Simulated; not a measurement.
# Tl2Mg2C, r2SCAN: a self-consistent calculation at fixed positions

Program: an electronic-structure code (development build), plane waves with its own PAW datasets. The cell is a known structure type with other elements put in, then strained and with its atoms displaced. It was generated, and needn't be a real material.

## Input

Lengths are in Å, energies in eV and positions fractional. Keys for the starting density, mixing and convergence are left out.

```yaml
crystal:
  lattice:
    - [2.247305, 3.829508, -0.023321]
    - [-2.241498, 3.826156, -0.030747]
    - [0.01256, -0.052797, 7.454071]
  atoms:
    - { symbol: Tl, position: [0.35099, 0.251558, 0.238316] }
    - { symbol: Tl, position: [0.730126, 0.653751, 0.786074] }
    - { symbol: Mg, position: [0.326164, 0.345545, 0.645423] }
    - { symbol: Mg, position: [0.653345, 0.704489, 0.370752] }
    - { symbol: C, position: [0.960222, 0.081151, 0.002787] }
kpoints:
  mp_grid: { grid: [5, 5, 3], shift: [0.5, 0.0, 0.5] }
magnetization:
  spin_polarized: false
scf:
  occupations: { method: fermi_dirac }
  lower_state_search: "off"
hamiltonian:
  pseudopotentials: { kind: paw }
  xc: r2scan
basis:
  ecutwfc: 500
```

## Result

- Free energy: -27014.3235 eV per cell, -5402.8647 eV per atom (its zero depends on the PAW datasets)
- Energy extrapolated to zero smearing: -27014.2728 eV per cell
- Valence electrons: 50
- k-points at the start of the run: 38
- Spin: not polarised

Electrons near each atom are the smooth valence density's integral over a sphere (radii in Å: Tl 1.40, Mg 1.40, C 1.06). The spheres may overlap, only waves up to 11 Å⁻¹ are summed, and the values aren't ionic charges.

| Atom | Electrons |
|---|---|
| Tl 1 | 11.36 |
| Tl 2 | 11.32 |
| Mg 3 | 8.92 |
| Mg 4 | 9.04 |
| C 5 | 3.03 |

Long-wave Fourier components of the smooth valence density, as its integral over the cell times exp(-iG·r), in electrons:

| h k l | d, Å | Re | Im |
|---|---|---|---|
| 0 0 1 | 7.454 | -4.77 | 0.27 |
| 1 0 0 | 3.875 | -11.5 | 1.80 |
| 0 1 0 | 3.870 | -9.03 | -1.86 |
| 1 1 0 | 3.828 | -19.1 | -0.50 |
| 0 0 2 | 3.727 | -15.5 | 2.61 |
| 0 1 -1 | 3.449 | 9.47 | 4.65 |
| 1 0 -1 | 3.444 | 11.3 | -2.31 |
| 1 0 1 | 3.432 | 2.73 | 5.83 |
| 1 1 -1 | 3.425 | 5.75 | -2.62 |
| 0 1 1 | 3.420 | 1.14 | -7.69 |
| 1 1 1 | 3.385 | 6.48 | -0.40 |
| 0 1 -2 | 2.698 | 20.6 | 1.43 |
| 1 0 -2 | 2.692 | 21.5 | 1.77 |
| 1 1 -2 | 2.689 | -1.39 | 0.82 |

This state isn't known to be the ground state.
